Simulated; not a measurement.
# Mg2Sb4S8Br2, a composed functional: a self-consistent calculation at fixed positions

Program: an electronic-structure code (development build), plane waves with its own PAW datasets. The cell is a known structure type with other elements put in, at an estimated volume. It was generated, and needn't be a real material.

## Input

Lengths are in Å, energies in eV and positions fractional. Keys for the starting density, mixing and convergence are left out.

```yaml
crystal:
  lattice:
    - [0.0, 3.842044, 0.0]
    - [10.023394, -1.921022, 0.0]
    - [-4.384024, 1.921022, -10.11948]
  atoms:
    - { symbol: Mg, position: [0.33668, 0.10714, 0.43378] }
    - { symbol: Mg, position: [0.66332, 0.89286, 0.56622] }
    - { symbol: Sb, position: [0.04659, 0.31008, 0.2169] }
    - { symbol: Sb, position: [0.95341, 0.68992, 0.7831] }
    - { symbol: Sb, position: [0.70494, 0.31292, 0.90304] }
    - { symbol: Sb, position: [0.29506, 0.68708, 0.09696] }
    - { symbol: S, position: [0.2123, 0.0764, 0.6518] }
    - { symbol: S, position: [0.7877, 0.9236, 0.3482] }
    - { symbol: S, position: [0.3195, 0.5075, 0.8685] }
    - { symbol: S, position: [0.6805, 0.4925, 0.1315] }
    - { symbol: S, position: [0.1013, 0.1779, 0.9753] }
    - { symbol: S, position: [0.8987, 0.8221, 0.0247] }
    - { symbol: S, position: [0.4634, 0.139, 0.2122] }
    - { symbol: S, position: [0.5366, 0.861, 0.7878] }
    - { symbol: Br, position: [0.89602, 0.32676, 0.53472] }
    - { symbol: Br, position: [0.10398, 0.67324, 0.46528] }
kpoints:
  mp_grid: { grid: [5, 2, 2], shift: [0.5, 0.0, 0.5] }
magnetization:
  spin_polarized: false
scf:
  occupations: { method: fermi_dirac }
  lower_state_search: "off"
hamiltonian:
  pseudopotentials: { kind: paw }
  xc:
    exchange: { pbe: { weight: 1.0, kappa: 1.257, mu: 0.1332 } }
    correlation: pbe
basis:
  ecutwfc: 420
```

## Result

- Free energy: -42029.6396 eV per cell, -2626.8525 eV per atom (its zero depends on the PAW datasets)
- Energy extrapolated to zero smearing: -42029.4574 eV per cell
- Valence electrons: 142
- k-points at the start of the run: 10
- Spin: not polarised

Electrons near each atom are the smooth valence density's integral over a sphere (radii in Å: Mg 1.40, Sb 1.40, S 1.32, Br 1.40). The spheres may overlap, only waves up to 11 Å⁻¹ are summed, and the values aren't ionic charges.

| Atom | Electrons |
|---|---|
| Mg 1 | 8.96 |
| Mg 2 | 8.96 |
| Sb 3 | 12.96 |
| Sb 4 | 12.96 |
| Sb 5 | 12.93 |
| Sb 6 | 12.93 |
| S 7 | 5.19 |
| S 8 | 5.19 |
| S 9 | 5.27 |
| S 10 | 5.27 |
| S 11 | 5.27 |
| S 12 | 5.27 |
| S 13 | 5.24 |
| S 14 | 5.24 |
| Br 15 | 6.03 |
| Br 16 | 6.03 |

Long-wave Fourier components of the smooth valence density, as its integral over the cell times exp(-iG·r), in electrons:

| h k l | d, Å | Re | Im |
|---|---|---|---|
| 0 0 1 | 10.120 | 13.4 | 0.00 |
| 0 1 0 | 9.197 | -1.40 | 0.00 |
| 0 1 -1 | 8.756 | -9.50 | 0.00 |
| 0 1 1 | 5.761 | -37.4 | 0.00 |
| 0 1 -2 | 5.439 | -4.49 | 0.00 |
| 0 0 2 | 5.060 | 4.13 | 0.00 |
| 0 2 -1 | 5.002 | -14.7 | 0.00 |
| 0 2 0 | 4.599 | -27.9 | 0.00 |
| 0 2 -2 | 4.378 | 2.56 | 0.00 |
| 0 1 2 | 3.836 | 16.4 | 0.00 |
| 1 0 0 | 3.753 | 9.77 | 0.00 |
| 1 -1 1 | 3.753 | 9.77 | 0.00 |
| 0 1 -3 | 3.674 | -19.2 | 0.00 |
| 0 2 1 | 3.673 | -18.3 | 0.00 |

This state isn't known to be the ground state.
